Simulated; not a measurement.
# Sr2Ru, a composed functional: a self-consistent calculation at fixed positions

Program: an electronic-structure code (development build), plane waves with its own PAW datasets. The cell is a known structure type with other elements put in, at an estimated volume. It was generated, and needn't be a real material.

## Input

Lengths are in Å, energies in eV and positions fractional. Keys for the starting density, mixing and convergence are left out.

```yaml
crystal:
  lattice:
    - [1.94150728, 3.36278896, 0.0]
    - [-1.94150728, 3.36278896, 0.0]
    - [-1.94150728, 1.12092662, 6.7393561]
  atoms:
    - { symbol: Sr, position: [0.2639, 0.4722, 0.7917] }
    - { symbol: Sr, position: [0.7361, 0.5278, 0.2083] }
    - { symbol: Ru, position: [0.0, 0.0, 0.0] }
kpoints:
  mp_grid: { grid: [5, 6, 3], shift: [0.0, 0.5, 0.0] }
magnetization:
  spin_polarized: false
scf:
  occupations: { method: fermi_dirac, width: 0.028 }
  lower_state_search: "off"
hamiltonian:
  pseudopotentials: { kind: paw }
  xc: { exchange: { slater: 0.15, b88: 0.85 }, correlation: lyp }
basis:
  ecutwfc: 420
```

## Result

- Free energy: -12928.3702 eV per cell, -4309.4567 eV per atom (its zero depends on the PAW datasets)
- Energy extrapolated to zero smearing: -12928.3677 eV per cell
- Valence electrons: 36
- k-points at the start of the run: 45
- Spin: not polarised

Electrons near each atom are the smooth valence density's integral over a sphere (radii in Å: Sr 1.40, Ru 1.40). The spheres may overlap, only waves up to 11 Å⁻¹ are summed, and the values aren't ionic charges.

| Atom | Electrons |
|---|---|
| Sr 1 | 8.40 |
| Sr 2 | 8.40 |
| Ru 3 | 15.53 |

Long-wave Fourier components of the smooth valence density, as its integral over the cell times exp(-iG·r), in electrons:

| h k l | d, Å | Re | Im |
|---|---|---|---|
| 0 0 1 | 6.739 | 18.9 | 0.00 |
| 0 0 2 | 3.370 | 1.56 | 0.00 |
| 1 1 0 | 3.317 | 9.82 | 0.00 |
| 0 1 1 | 3.317 | 9.81 | 0.00 |
| 1 0 0 | 3.317 | 9.82 | 0.00 |
| 0 1 0 | 3.191 | 0.52 | 0.00 |
| 1 1 1 | 3.191 | 0.53 | 0.00 |
| 1 0 -1 | 3.191 | 0.52 | 0.00 |
| 1 1 -1 | 2.800 | 17.2 | 0.00 |
| 1 0 1 | 2.800 | 17.1 | 0.00 |
| 0 1 2 | 2.800 | 17.1 | 0.00 |
| 0 1 -1 | 2.586 | 5.23 | 0.00 |
| 1 0 -2 | 2.586 | 5.23 | 0.00 |
| 1 1 2 | 2.586 | 5.23 | 0.00 |

This state isn't known to be the ground state.
